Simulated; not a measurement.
# OPa, PBE: a self-consistent calculation at fixed positions

Program: an electronic-structure code (development build), plane waves with its own PAW datasets. The cell matches entry 1537781 of the Crystallography Open Database, at 1.027 times its volume per atom.

## Input

Lengths are in Å, energies in eV and positions fractional. Keys for the starting density, mixing and convergence are left out.

```yaml
crystal:
  lattice:
    - [0.0, 2.483246, 2.483246]
    - [2.483246, 0.0, 2.483246]
    - [2.483246, 2.483246, 0.0]
  atoms:
    - { symbol: O, position: [0.0, 0.0, 0.0] }
    - { symbol: Pa, position: [0.5, 0.5, 0.5] }
kpoints:
  mp_grid: { grid: [6, 6, 6], shift: [0.0, 0.0, 0.0] }
magnetization:
  spin_polarized: false
scf:
  occupations: { method: fermi_dirac }
  lower_state_search: "off"
hamiltonian:
  pseudopotentials: { kind: paw }
  xc: pbe
basis:
  ecutwfc: 420
```

## Result

- Free energy: -14217.6762 eV per cell, -7108.8381 eV per atom (its zero depends on the PAW datasets)
- Energy extrapolated to zero smearing: -14217.6073 eV per cell
- Valence electrons: 19
- k-points at the start of the run: 16
- Spin: not polarised

Electrons near each atom are the smooth valence density's integral over a sphere (radii in Å: O 0.95, Pa 1.40). The spheres may overlap, only waves up to 11 Å⁻¹ are summed, and the values aren't ionic charges.

| Atom | Electrons |
|---|---|
| O 1 | 5.70 |
| Pa 2 | 9.91 |

Long-wave Fourier components of the smooth valence density, as its integral over the cell times exp(-iG·r), in electrons:

| h k l | d, Å | Re | Im |
|---|---|---|---|
| 0 0 1 | 2.867 | -0.09 | 0.00 |
| 0 1 0 | 2.867 | -0.09 | 0.00 |
| 1 0 0 | 2.867 | -0.09 | 0.00 |
| 1 1 1 | 2.867 | -0.09 | 0.00 |
| 0 1 1 | 2.483 | 6.97 | 0.00 |
| 1 0 1 | 2.483 | 6.97 | 0.00 |
| 1 1 0 | 2.483 | 6.97 | 0.00 |
| 1 2 1 | 1.756 | 3.42 | 0.00 |
| 2 1 1 | 1.756 | 3.42 | 0.00 |
| 0 1 -1 | 1.756 | 3.42 | 0.00 |
| 1 0 -1 | 1.756 | 3.42 | 0.00 |
| 1 1 2 | 1.756 | 3.42 | 0.00 |
| 1 -1 0 | 1.756 | 3.42 | 0.00 |
| 0 1 2 | 1.498 | 1.54 | 0.00 |

This state isn't known to be the ground state.
